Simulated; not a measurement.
# B2GdOs3, PBE: a self-consistent calculation at fixed positions

Program: an electronic-structure code (development build), plane waves with its own PAW datasets. The cell is a known structure type with other elements put in, at an estimated volume. It was generated, and needn't be a real material.

## Input

Lengths are in Å, energies in eV and positions fractional. Keys for the starting density, mixing and convergence are left out.

```yaml
crystal:
  lattice:
    - [5.49470984, 0.0, 0.0]
    - [-2.74735543, 4.75856398, 0.0]
    - [0.0, 0.0, 3.16482256]
  atoms:
    - { symbol: B, position: [0.3333, 0.6667, 0.0] }
    - { symbol: B, position: [0.6666, 0.3333, 0.0] }
    - { symbol: Gd, position: [0.0, 0.0, 0.0] }
    - { symbol: Os, position: [0.5, 0.0, 0.5] }
    - { symbol: Os, position: [0.5, 0.5, 0.5] }
    - { symbol: Os, position: [0.0, 0.5, 0.5] }
kpoints:
  mp_grid: { grid: [4, 4, 6], shift: [0.0, 0.0, 0.0] }
magnetization:
  spin_polarized: true
scf:
  occupations: { method: fermi_dirac }
hamiltonian:
  pseudopotentials: { kind: paw }
  xc: pbe
basis:
  ecutwfc: 420
```

## Result

- Free energy: -43799.4124 eV per cell, -7299.9021 eV per atom (its zero depends on the PAW datasets)
- Energy extrapolated to zero smearing: -43799.3323 eV per cell
- Valence electrons: 72
- k-points at the start of the run: 28
- Spin: collinear
- Total spin moment of the cell: about 6.7 μB

Electrons near each atom are the smooth valence density's integral over a sphere (radii in Å: B 1.15, Gd 1.40, Os 1.40). The spheres may overlap, only waves up to 11 Å⁻¹ are summed, and the values aren't ionic charges. The spin moments are the program's own, from other spheres that don't overlap.

| Atom | Electrons | Spin moment, μB |
|---|---|---|
| B 1 | 3.17 | -0.01 |
| B 2 | 3.17 | -0.01 |
| Gd 3 | 15.82 | 6.97 |
| Os 4 | 15.11 | -0.09 |
| Os 5 | 15.11 | -0.09 |
| Os 6 | 15.11 | -0.09 |

Long-wave Fourier components of the smooth valence density, as its integral over the cell times exp(-iG·r), in electrons:

| h k l | d, Å | Re | Im |
|---|---|---|---|
| 0 1 0 | 4.759 | -0.72 | 0.00 |
| 1 0 0 | 4.759 | -0.72 | 0.00 |
| 1 -1 0 | 4.759 | -0.72 | 0.00 |
| 0 0 1 | 3.165 | -14.8 | 0.00 |
| 1 1 0 | 2.747 | 3.51 | 0.00 |
| 1 -2 0 | 2.747 | 3.51 | 0.00 |
| 2 -1 0 | 2.747 | 3.51 | 0.00 |
| 0 1 1 | 2.635 | 15.9 | 0.00 |
| 0 1 -1 | 2.635 | 15.9 | 0.00 |
| 1 0 1 | 2.635 | 15.9 | 0.00 |
| 1 0 -1 | 2.635 | 15.9 | 0.00 |
| 1 -1 1 | 2.635 | 15.9 | 0.00 |
| 1 -1 -1 | 2.635 | 15.9 | 0.00 |
| 0 2 0 | 2.379 | 27.6 | 0.00 |

This state isn't known to be the ground state.
